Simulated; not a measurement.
# V4Zr2, PBEsol: a self-consistent calculation at fixed positions

Program: an electronic-structure code (development build), plane waves with its own PAW datasets. The cell is strained, with displaced atoms. It was generated, and needn't be a real material.

## Input

Lengths are in Å, energies in eV and positions fractional. Keys for the starting density, mixing and convergence are left out.

```yaml
crystal:
  lattice:
    - [-0.069705, 3.611616, 3.739149]
    - [3.614488, 0.009781, 3.659663]
    - [3.591712, 3.509354, 0.032557]
  atoms:
    - { symbol: V, position: [0.629634, 0.623606, 0.632282] }
    - { symbol: V, position: [0.146505, 0.605488, 0.618087] }
    - { symbol: V, position: [0.618137, 0.64017, 0.129262] }
    - { symbol: V, position: [0.630366, 0.114617, 0.612123] }
    - { symbol: Zr, position: [0.994829, 0.009302, 0.993594] }
    - { symbol: Zr, position: [0.246452, 0.260677, 0.252148] }
kpoints:
  mp_grid: { grid: [4, 4, 5], shift: [0.0, 0.5, 0.5] }
magnetization:
  spin_polarized: false
scf:
  occupations: { method: fermi_dirac }
  lower_state_search: "off"
hamiltonian:
  pseudopotentials: { kind: paw }
  xc: pbesol
basis:
  ecutwfc: 420
```

## Result

- Free energy: -19798.2265 eV per cell, -3299.7044 eV per atom (its zero depends on the PAW datasets)
- Energy extrapolated to zero smearing: -19798.0548 eV per cell
- Valence electrons: 76
- k-points at the start of the run: 40
- Spin: not polarised

Electrons near each atom are the smooth valence density's integral over a sphere (radii in Å: V 1.40, Zr 1.40). The spheres may overlap, only waves up to 11 Å⁻¹ are summed, and the values aren't ionic charges.

| Atom | Electrons |
|---|---|
| V 1 | 12.56 |
| V 2 | 12.52 |
| V 3 | 12.56 |
| V 4 | 12.56 |
| Zr 5 | 10.21 |
| Zr 6 | 10.21 |

Long-wave Fourier components of the smooth valence density, as its integral over the cell times exp(-iG·r), in electrons:

| h k l | d, Å | Re | Im |
|---|---|---|---|
| 1 0 0 | 4.282 | -7.01 | 5.76 |
| 1 1 1 | 4.173 | -4.78 | -7.05 |
| 0 1 0 | 4.160 | -6.54 | 5.94 |
| 0 0 1 | 4.122 | -7.09 | 5.78 |
| 1 1 0 | 3.682 | -0.88 | 0.15 |
| 0 1 1 | 3.637 | 1.02 | 0.42 |
| 1 0 1 | 3.554 | 0.43 | 0.44 |
| 1 0 -1 | 2.603 | 9.96 | 0.21 |
| 2 1 1 | 2.597 | 9.89 | 1.86 |
| 1 -1 0 | 2.575 | 9.90 | 4.21 |
| 1 2 1 | 2.572 | 9.60 | -1.84 |
| 0 1 -1 | 2.518 | 9.37 | 0.85 |
| 1 1 2 | 2.510 | 9.29 | 3.40 |
| 2 1 0 | 2.243 | 13.9 | 12.0 |

This state isn't known to be the ground state.
